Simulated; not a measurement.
# CoHf, RPBE with spin-orbit coupling: a self-consistent calculation at fixed positions

Program: an electronic-structure code (development build), plane waves with its own PAW datasets. The cell is a known structure type with other elements put in, at an estimated volume. It was generated, and needn't be a real material.

## Input

Lengths are in Å, energies in eV and positions fractional. Keys for the starting density, mixing and convergence are left out.

```yaml
crystal:
  lattice:
    - [3.166175, 0.0, 0.0]
    - [0.0, 3.166175, 0.0]
    - [0.0, 0.0, 3.166175]
  atoms:
    - { symbol: Co, position: [0.5, 0.5, 0.5] }
    - { symbol: Hf, position: [0.0, 0.0, 0.0] }
kpoints:
  mp_grid: { grid: [6, 6, 6], shift: [0.0, 0.0, 0.0] }
magnetization:
  noncollinear: true
  spin_orbit: true
scf:
  occupations: { method: fermi_dirac }
hamiltonian:
  pseudopotentials: { kind: paw_fr }
  xc: rpbe
basis:
  ecutwfc: 420
```

## Result

- Free energy: -20884.4458 eV per cell, -10442.2229 eV per atom (its zero depends on the PAW datasets)
- Energy extrapolated to zero smearing: -20884.4203 eV per cell
- Valence electrons: 43
- k-points at the start of the run: 20
- Spin: spinor wavefunctions, with every site's spin moment under 0.01 μB

Electrons near each atom are the smooth valence density's integral over a sphere (radii in Å: Co 1.39, Hf 1.40). The spheres may overlap, only waves up to 11 Å⁻¹ are summed, and the values aren't ionic charges.

| Atom | Electrons |
|---|---|
| Co 1 | 16.89 |
| Hf 2 | 24.08 |

Long-wave Fourier components of the smooth valence density, as its integral over the cell times exp(-iG·r), in electrons:

| h k l | d, Å | Re | Im |
|---|---|---|---|
| 0 0 1 | 3.166 | 4.99 | 0.00 |
| 0 1 0 | 3.166 | 4.99 | 0.00 |
| 1 0 0 | 3.166 | 4.99 | 0.00 |
| 0 1 1 | 2.239 | 24.1 | 0.00 |
| 0 1 -1 | 2.239 | 24.1 | 0.00 |
| 1 0 1 | 2.239 | 24.1 | 0.00 |
| 1 0 -1 | 2.239 | 24.1 | 0.00 |
| 1 1 0 | 2.239 | 24.1 | 0.00 |
| 1 -1 0 | 2.239 | 24.1 | 0.00 |
| 1 1 1 | 1.828 | 2.14 | 0.00 |
| 1 1 -1 | 1.828 | 2.14 | 0.00 |
| 1 -1 1 | 1.828 | 2.14 | 0.00 |
| 1 -1 -1 | 1.828 | 2.14 | 0.00 |
| 0 0 2 | 1.583 | 16.2 | 0.00 |

This state isn't known to be the ground state.
